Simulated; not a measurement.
# Pd2Cu2Se10Cs2, a composed functional: a self-consistent calculation at fixed positions

Program: an electronic-structure code (development build), plane waves with its own PAW datasets. The cell is a known structure type with other elements put in, then strained and with its atoms displaced. It was generated, and needn't be a real material.

## Input

Lengths are in Å, energies in eV and positions fractional. Keys for the starting density, mixing and convergence are left out.

```yaml
crystal:
  lattice:
    - [6.267246, 0.054504, 5.1e-05]
    - [0.063343, 7.363652, 0.074194]
    - [-1.917006, 0.073043, 8.806458]
  atoms:
    - { symbol: Pd, position: [0.491755, 0.001819, 0.490687] }
    - { symbol: Pd, position: [0.5102, 0.50081, 0.504429] }
    - { symbol: Cu, position: [0.124947, 0.242537, 0.615477] }
    - { symbol: Cu, position: [0.882737, 0.745932, 0.391633] }
    - { symbol: Se, position: [0.737327, 0.247036, 0.642025] }
    - { symbol: Se, position: [0.287971, 0.757092, 0.367603] }
    - { symbol: Se, position: [0.711139, 0.265199, 0.894331] }
    - { symbol: Se, position: [0.30138, 0.747671, 0.116924] }
    - { symbol: Se, position: [0.039239, 0.747935, 0.657839] }
    - { symbol: Se, position: [0.947453, 0.244023, 0.331091] }
    - { symbol: Se, position: [0.319567, 0.985803, 0.714124] }
    - { symbol: Se, position: [0.687704, 0.482282, 0.284879] }
    - { symbol: Se, position: [0.686169, 0.008623, 0.282271] }
    - { symbol: Se, position: [0.325157, 0.515024, 0.718483] }
    - { symbol: Cs, position: [0.238195, 0.251006, 0.059089] }
    - { symbol: Cs, position: [0.7435, 0.756844, 0.951367] }
kpoints:
  mp_grid: { grid: [3, 3, 2], shift: [0.0, 0.0, 0.0] }
magnetization:
  spin_polarized: false
scf:
  occupations: { method: fermi_dirac }
  lower_state_search: "off"
hamiltonian:
  pseudopotentials: { kind: paw }
  xc: { exchange: { rpbe: 0.73, rpw86: 0.27 }, correlation: lda }
basis:
  ecutwfc: 420
```

## Result

- Free energy: -94147.2533 eV per cell, -5884.2033 eV per atom (its zero depends on the PAW datasets)
- Energy extrapolated to zero smearing: -94147.2508 eV per cell
- Valence electrons: 252
- k-points at the start of the run: 10
- Spin: not polarised

Electrons near each atom are the smooth valence density's integral over a sphere (radii in Å: Pd 1.40, Cu 1.40, Se 1.40, Cs 1.40). The spheres may overlap, only waves up to 11 Å⁻¹ are summed, and the values aren't ionic charges.

| Atom | Electrons |
|---|---|
| Pd 1 | 17.44 |
| Pd 2 | 17.43 |
| Cu 3 | 18.62 |
| Cu 4 | 18.64 |
| Se 5 | 15.16 |
| Se 6 | 15.27 |
| Se 7 | 15.06 |
| Se 8 | 15.11 |
| Se 9 | 15.05 |
| Se 10 | 15.12 |
| Se 11 | 15.10 |
| Se 12 | 15.15 |
| Se 13 | 15.14 |
| Se 14 | 15.09 |
| Cs 15 | 6.75 |
| Cs 16 | 6.74 |

Long-wave Fourier components of the smooth valence density, as its integral over the cell times exp(-iG·r), in electrons:

| h k l | d, Å | Re | Im |
|---|---|---|---|
| 0 0 1 | 8.805 | -72.2 | -1.13 |
| 0 1 0 | 7.362 | 0.39 | 0.24 |
| 1 0 0 | 6.123 | -15.2 | 2.11 |
| 0 1 1 | 5.705 | 26.9 | -4.62 |
| 1 0 -1 | 5.619 | -29.7 | -0.25 |
| 0 1 -1 | 5.592 | -31.2 | -0.20 |
| 1 1 0 | 4.757 | 30.7 | -6.72 |
| 1 -1 0 | 4.659 | -28.6 | -0.70 |
| 1 0 1 | 4.590 | 28.4 | 1.90 |
| 1 1 -1 | 4.481 | 16.9 | -0.07 |
| 1 -1 -1 | 4.452 | -18.1 | 0.73 |
| 0 0 2 | 4.403 | -16.8 | -0.87 |
| 1 0 -2 | 4.001 | 35.9 | 2.48 |
| 1 1 1 | 3.942 | -4.08 | 1.85 |

This state isn't known to be the ground state.
